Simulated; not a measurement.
# Tm2S4Tl2Ag, a composed functional: a self-consistent calculation at fixed positions

Program: an electronic-structure code (development build), plane waves with its own PAW datasets. The cell is a crystal's, with a point defect. It was generated, and needn't be a real material.

## Input

Lengths are in Å, energies in eV and positions fractional. Keys for the starting density, mixing and convergence are left out.

```yaml
crystal:
  lattice:
    - [6.085275, 3.398099, 0.003401]
    - [-2.09906, 3.520442, -0.019336]
    - [-2.042239, 1.164052, 7.704931]
  atoms:
    - { symbol: Tm, position: [0.016616, 0.988161, 0.981773] }
    - { symbol: Tm, position: [0.508003, 0.494967, 0.008584] }
    - { symbol: S, position: [0.153938, 0.567561, 0.803341] }
    - { symbol: S, position: [0.639271, 0.068455, 0.790505] }
    - { symbol: S, position: [0.346266, 0.864368, 0.21263] }
    - { symbol: S, position: [0.869715, 0.373469, 0.223961] }
    - { symbol: Tl, position: [0.240249, 0.214098, 0.499849] }
    - { symbol: Tl, position: [0.769639, 0.777962, 0.525338] }
    - { symbol: Ag, position: [0.525462, 0.309726, 0.346329] }
kpoints:
  mp_grid: { grid: [3, 5, 3], shift: [0.0, 0.5, 0.0] }
magnetization:
  spin_polarized: false
scf:
  occupations: { method: cold, width: 0.0303 }
hamiltonian:
  pseudopotentials: { kind: paw }
  xc: { exchange: r2scan, correlation: pbesol }
basis:
  ecutwfc: 500
```

## Result

- Free energy: -60069.7052 eV per cell, -6674.4117 eV per atom (its zero depends on the PAW datasets)
- Energy extrapolated to zero smearing: -60069.7071 eV per cell
- Valence electrons: 115
- k-points at the start of the run: 23
- Spin: not polarised

Electrons near each atom are the smooth valence density's integral over a sphere (radii in Å: Tm 1.40, S 1.32, Tl 1.40, Ag 1.40). The spheres may overlap, only waves up to 11 Å⁻¹ are summed, and the values aren't ionic charges.

| Atom | Electrons |
|---|---|
| Tm 1 | 20.74 |
| Tm 2 | 20.81 |
| S 3 | 5.39 |
| S 4 | 5.33 |
| S 5 | 5.45 |
| S 6 | 5.32 |
| Tl 7 | 11.26 |
| Tl 8 | 11.21 |
| Ag 9 | 18.31 |

Long-wave Fourier components of the smooth valence density, as its integral over the cell times exp(-iG·r), in electrons:

| h k l | d, Å | Re | Im |
|---|---|---|---|
| 0 0 1 | 7.715 | 14.6 | -11.6 |
| 1 0 0 | 6.890 | -14.9 | 0.86 |
| 1 0 -1 | 5.565 | 6.61 | -19.1 |
| 1 0 1 | 4.798 | 7.68 | 12.4 |
| 0 1 0 | 3.969 | -2.18 | -12.8 |
| 0 1 1 | 3.950 | -13.3 | 16.9 |
| 0 0 2 | 3.857 | 33.3 | 14.5 |
| 1 0 -2 | 3.601 | 4.87 | 5.17 |
| 1 -1 -1 | 3.530 | 27.6 | 4.48 |
| 1 1 0 | 3.454 | 25.2 | 11.1 |
| 2 0 0 | 3.445 | 27.7 | -8.53 |
| 1 -1 0 | 3.425 | 39.7 | -16.1 |
| 2 0 -1 | 3.335 | 31.2 | 6.93 |
| 1 1 1 | 3.333 | 41.0 | -15.0 |

This state isn't known to be the ground state.
